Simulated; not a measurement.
# FeBr, PBE: a self-consistent calculation at fixed positions

Program: an electronic-structure code (development build), plane waves with its own PAW datasets. The cell is a known structure type with other elements put in, then strained and with its atoms displaced. It was generated, and needn't be a real material.

## Input

Lengths are in Å, energies in eV and positions fractional. Keys for the starting density, mixing and convergence are left out.

```yaml
crystal:
  lattice:
    - [-0.040673, 2.748331, 2.8597]
    - [2.838589, -0.036089, 2.855116]
    - [2.912987, 2.818145, -0.110487]
  atoms:
    - { symbol: Fe, position: [0.963328, 0.047737, 0.961291] }
    - { symbol: Br, position: [0.489943, 0.523908, 0.483527] }
kpoints:
  mp_grid: { grid: [6, 6, 5], shift: [0.0, 0.5, 0.0] }
magnetization:
  spin_polarized: false
scf:
  occupations: { method: fermi_dirac }
  lower_state_search: "off"
hamiltonian:
  pseudopotentials: { kind: paw }
  xc: pbe
basis:
  ecutwfc: 420
```

## Result

- Free energy: -7260.9537 eV per cell, -3630.4769 eV per atom (its zero depends on the PAW datasets)
- Energy extrapolated to zero smearing: -7260.7888 eV per cell
- Valence electrons: 23
- k-points at the start of the run: 90
- Spin: not polarised

Electrons near each atom are the smooth valence density's integral over a sphere (radii in Å: Fe 1.40, Br 1.40). The spheres may overlap, only waves up to 11 Å⁻¹ are summed, and the values aren't ionic charges.

| Atom | Electrons |
|---|---|
| Fe 1 | 14.98 |
| Br 2 | 6.00 |

Long-wave Fourier components of the smooth valence density, as its integral over the cell times exp(-iG·r), in electrons:

| h k l | d, Å | Re | Im |
|---|---|---|---|
| 0 0 1 | 3.409 | 8.39 | 2.60 |
| 1 0 0 | 3.300 | 8.40 | 2.55 |
| 0 1 0 | 3.297 | 8.21 | -3.07 |
| 1 1 1 | 3.241 | 8.52 | 2.02 |
| 1 1 0 | 2.909 | 13.8 | -1.01 |
| 0 1 1 | 2.894 | 13.8 | -0.76 |
| 1 0 1 | 2.800 | 12.2 | 5.43 |
| 1 0 -1 | 2.093 | 9.87 | -0.15 |
| 0 1 -1 | 2.055 | 8.35 | -4.76 |
| 1 1 2 | 2.023 | 8.69 | 3.60 |
| 1 2 1 | 2.013 | 9.30 | -1.19 |
| 1 -1 0 | 2.002 | 8.11 | 4.49 |
| 2 1 1 | 1.981 | 8.49 | 3.40 |
| 1 1 -1 | 1.787 | 6.91 | -2.29 |

This state isn't known to be the ground state.
